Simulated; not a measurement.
# La2Tl2K2O6, a composed functional: a self-consistent calculation at fixed positions

Program: an electronic-structure code (development build), plane waves with its own PAW datasets. The cell is a known structure type with other elements put in, then strained and with its atoms displaced. It was generated, and needn't be a real material.

## Input

Lengths are in Å, energies in eV and positions fractional. Keys for the starting density, mixing and convergence are left out.

```yaml
crystal:
  lattice:
    - [9.1e-05, 4.141284, 0.000242]
    - [6.894331, -2.07049, 0.000325]
    - [1.931011, -0.000397, -7.508726]
  atoms:
    - { symbol: La, position: [0.654606, 0.307379, 0.933068] }
    - { symbol: La, position: [0.355167, 0.706521, 0.086766] }
    - { symbol: Tl, position: [0.008347, 0.025676, 0.223994] }
    - { symbol: Tl, position: [0.983725, 0.94577, 0.803987] }
    - { symbol: K, position: [0.410261, 0.74526, 0.577904] }
    - { symbol: K, position: [0.643652, 0.300477, 0.417256] }
    - { symbol: O, position: [0.82373, 0.655519, 0.877648] }
    - { symbol: O, position: [0.206172, 0.318146, 0.127098] }
    - { symbol: O, position: [0.483384, 0.95405, 0.831078] }
    - { symbol: O, position: [0.530457, 0.032666, 0.192136] }
    - { symbol: O, position: [0.162388, 0.305664, 0.726958] }
    - { symbol: O, position: [0.877532, 0.69359, 0.271023] }
kpoints:
  mp_grid: { grid: [5, 3, 3], shift: [0.0, 0.5, 0.5] }
magnetization:
  spin_polarized: false
scf:
  occupations: { method: fermi_dirac }
  lower_state_search: "off"
hamiltonian:
  pseudopotentials: { kind: paw }
  xc: { exchange: r2scan, correlation: pbe }
basis:
  ecutwfc: 500
```

## Result

- Free energy: -41943.4855 eV per cell, -3495.2905 eV per atom (its zero depends on the PAW datasets)
- Energy extrapolated to zero smearing: -41943.4418 eV per cell
- Valence electrons: 102
- k-points at the start of the run: 23
- Spin: not polarised

Electrons near each atom are the smooth valence density's integral over a sphere (radii in Å: La 1.40, Tl 1.40, K 1.40, O 0.95). The spheres may overlap, only waves up to 11 Å⁻¹ are summed, and the values aren't ionic charges.

| Atom | Electrons |
|---|---|
| La 1 | 8.22 |
| La 2 | 8.26 |
| Tl 3 | 11.75 |
| Tl 4 | 11.75 |
| K 5 | 7.86 |
| K 6 | 7.85 |
| O 7 | 5.79 |
| O 8 | 5.76 |
| O 9 | 5.80 |
| O 10 | 5.80 |
| O 11 | 5.56 |
| O 12 | 5.65 |

Long-wave Fourier components of the smooth valence density, as its integral over the cell times exp(-iG·r), in electrons:

| h k l | d, Å | Re | Im |
|---|---|---|---|
| 0 0 1 | 7.509 | 19.2 | -2.16 |
| 0 1 0 | 6.677 | 15.1 | 2.45 |
| 0 1 1 | 5.751 | 0.24 | -0.40 |
| 0 1 -1 | 4.468 | 7.50 | 1.27 |
| 1 0 0 | 3.955 | 1.56 | 1.43 |
| 1 -1 0 | 3.955 | 5.53 | -2.02 |
| 0 0 2 | 3.754 | -18.2 | 2.81 |
| 0 1 2 | 3.688 | -17.1 | -0.27 |
| 1 -1 -1 | 3.611 | 5.64 | -1.95 |
| 1 0 1 | 3.611 | 4.60 | -1.08 |
| 1 0 -1 | 3.398 | 2.07 | 0.08 |
| 1 -1 1 | 3.398 | 1.00 | -0.85 |
| 0 2 1 | 3.379 | -6.30 | -1.60 |
| 0 2 0 | 3.339 | -8.33 | 5.89 |

This state isn't known to be the ground state.
